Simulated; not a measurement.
# Mo2P8C, PBE +U: a self-consistent calculation at fixed positions

Program: an electronic-structure code (development build), plane waves with its own PAW datasets. The cell is a crystal's, with a point defect. It was generated, and needn't be a real material.

## Input

Lengths are in Å, energies in eV and positions fractional. Keys for the starting density, mixing and convergence are left out.

```yaml
crystal:
  lattice:
    - [5.322987, -0.000636, -0.037622]
    - [2.662161, -5.565334, 0.112061]
    - [2.093943, 0.127735, -5.730998]
  atoms:
    - { symbol: Mo, position: [0.108149, 0.857999, 0.723212] }
    - { symbol: Mo, position: [0.940281, 0.09445, 0.215487] }
    - { symbol: P, position: [0.381211, 0.78274, 0.300529] }
    - { symbol: P, position: [0.796155, 0.856044, 0.164291] }
    - { symbol: P, position: [0.679676, 0.161649, 0.667058] }
    - { symbol: P, position: [0.22186, 0.176695, 0.808974] }
    - { symbol: P, position: [0.528723, 0.527403, 0.781781] }
    - { symbol: P, position: [0.890884, 0.569598, 0.691539] }
    - { symbol: P, position: [0.523883, 0.419441, 0.202901] }
    - { symbol: P, position: [0.064088, 0.448621, 0.291395] }
    - { symbol: C, position: [0.490685, 0.887809, 0.880418] }
kpoints:
  mp_grid: { grid: [4, 3, 3], shift: [0.0, 0.0, 0.0] }
magnetization:
  spin_polarized: false
scf:
  occupations: { method: fermi_dirac }
  lower_state_search: "off"
hamiltonian:
  pseudopotentials: { kind: paw }
  xc: pbe
  hubbard:
    projectors: all-electron-ortho-atomic
    sites: [{ species: Mo, l: d, u_eff: 1.63 }]
basis:
  ecutwfc: 420
```

## Result

- Free energy: -16199.7910 eV per cell, -1472.7083 eV per atom (its zero depends on the PAW datasets)
- Energy extrapolated to zero smearing: -16199.7295 eV per cell
- Valence electrons: 72
- k-points at the start of the run: 19
- Spin: not polarised

Electrons near each atom are the smooth valence density's integral over a sphere (radii in Å: Mo 1.40, P 1.39, C 1.06). The spheres may overlap, only waves up to 11 Å⁻¹ are summed, and the values aren't ionic charges.

| Atom | Electrons |
|---|---|
| Mo 1 | 12.92 |
| Mo 2 | 13.27 |
| P 3 | 4.94 |
| P 4 | 5.19 |
| P 5 | 4.98 |
| P 6 | 5.08 |
| P 7 | 5.31 |
| P 8 | 5.07 |
| P 9 | 4.99 |
| P 10 | 4.59 |
| C 11 | 3.61 |

Eigenvalues of the Hubbard occupation matrices (for one spin):

- Mo 1 4d: 0.44 0.50 0.55 0.64 0.66
- Mo 2 4d: 0.48 0.53 0.54 0.57 0.72

Long-wave Fourier components of the smooth valence density, as its integral over the cell times exp(-iG·r), in electrons:

| h k l | d, Å | Re | Im |
|---|---|---|---|
| 0 0 1 | 5.712 | 2.81 | 2.34 |
| 0 1 0 | 5.561 | 12.4 | 4.03 |
| 1 1 0 | 4.578 | 17.3 | -2.06 |
| 1 0 0 | 4.523 | 11.9 | -0.49 |
| 1 0 1 | 4.323 | 5.68 | -2.02 |
| 1 1 1 | 4.255 | -1.68 | -3.82 |
| 0 1 -1 | 4.079 | 12.3 | -0.85 |
| 0 1 1 | 3.896 | -6.03 | -1.23 |
| 1 1 -1 | 3.139 | 0.08 | -0.05 |
| 1 0 -1 | 3.078 | -8.34 | 3.80 |
| 1 2 0 | 2.998 | 9.41 | 0.19 |
| 1 -1 0 | 2.952 | 3.62 | -0.07 |
| 1 -1 1 | 2.930 | 19.3 | -1.09 |
| 1 0 2 | 2.893 | -5.52 | -5.44 |

This state isn't known to be the ground state.
